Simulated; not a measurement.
# Na8Mg4Pb4, PBE: a self-consistent calculation at fixed positions

Program: an electronic-structure code (development build), plane waves with its own PAW datasets. The cell is a slab in vacuum. It was generated, and needn't be a real material.

## Input

Lengths are in Å, energies in eV and positions fractional. Keys for the starting density, mixing and convergence are left out.

```yaml
crystal:
  lattice:
    - [5.044155, 0.0, 0.0]
    - [-2.822032, -11.488821, 0.0]
    - [0.0, 0.0, 17.862912]
  atoms:
    - { symbol: Na, position: [0.339388, 0.529884, 0.1495] }
    - { symbol: Na, position: [0.86093, 0.69627, 0.390153] }
    - { symbol: Na, position: [0.082668, 0.033434, 0.121125] }
    - { symbol: Na, position: [0.698434, 0.189986, 0.354961] }
    - { symbol: Na, position: [0.603493, 0.08247, 0.022672] }
    - { symbol: Na, position: [0.219636, 0.254503, 0.251169] }
    - { symbol: Na, position: [0.950149, 0.739494, 0.215837] }
    - { symbol: Na, position: [0.383379, 0.582329, 0.004716] }
    - { symbol: Mg, position: [0.959091, 0.766675, 0.009196] }
    - { symbol: Mg, position: [0.575253, 0.934227, 0.253368] }
    - { symbol: Mg, position: [0.71358, 0.359745, 0.1424] }
    - { symbol: Mg, position: [0.294324, 0.494474, 0.352089] }
    - { symbol: Pb, position: [0.455542, 0.827384, 0.082736] }
    - { symbol: Pb, position: [0.04705, 0.96328, 0.324778] }
    - { symbol: Pb, position: [0.221731, 0.26232, 0.077323] }
    - { symbol: Pb, position: [0.851326, 0.486255, 0.271653] }
kpoints:
  mp_grid: { grid: [4, 2, 1], shift: [0.0, 0.5, 0.0] }
magnetization:
  spin_polarized: false
scf:
  occupations: { method: fermi_dirac, width: 0.0212 }
  lower_state_search: "off"
hamiltonian:
  pseudopotentials: { kind: paw }
  xc: pbe
basis:
  ecutwfc: 420
```

## Result

- Free energy: -67209.5091 eV per cell, -4200.5943 eV per atom (its zero depends on the PAW datasets)
- Energy extrapolated to zero smearing: -67209.5019 eV per cell
- Valence electrons: 168
- k-points at the start of the run: 4
- Spin: not polarised

Electrons near each atom are the smooth valence density's integral over a sphere (radii in Å: Na 1.40, Mg 1.40, Pb 1.40). The spheres may overlap, only waves up to 11 Å⁻¹ are summed, and the values aren't ionic charges.

| Atom | Electrons |
|---|---|
| Na 1 | 8.29 |
| Na 2 | 8.21 |
| Na 3 | 8.33 |
| Na 4 | 8.17 |
| Na 5 | 8.22 |
| Na 6 | 8.29 |
| Na 7 | 8.27 |
| Na 8 | 8.24 |
| Mg 9 | 8.81 |
| Mg 10 | 8.86 |
| Mg 11 | 8.91 |
| Mg 12 | 8.84 |
| Pb 13 | 12.11 |
| Pb 14 | 12.10 |
| Pb 15 | 12.12 |
| Pb 16 | 12.19 |

Long-wave Fourier components of the smooth valence density, as its integral over the cell times exp(-iG·r), in electrons:

| h k l | d, Å | Re | Im |
|---|---|---|---|
| 0 0 1 | 17.863 | 44.8 | -110 |
| 0 1 0 | 11.489 | -1.47 | 5.95 |
| 0 1 1 | 9.663 | 2.04 | 5.24 |
| 0 1 -1 | 9.663 | 6.39 | -0.40 |
| 0 0 2 | 8.931 | -13.4 | -15.2 |
| 0 1 2 | 7.051 | -0.66 | 6.65 |
| 0 1 -2 | 7.051 | 12.0 | 10.7 |
| 0 0 3 | 5.954 | 36.7 | -19.0 |
| 0 2 0 | 5.744 | 3.20 | 5.39 |
| 0 2 1 | 5.469 | -0.71 | -7.27 |
| 0 2 -1 | 5.469 | -24.4 | 13.7 |
| 0 1 3 | 5.287 | 5.44 | 2.47 |
| 0 1 -3 | 5.287 | 10.4 | 12.3 |
| 1 -1 0 | 4.952 | 11.2 | -1.96 |

This state isn't known to be the ground state.
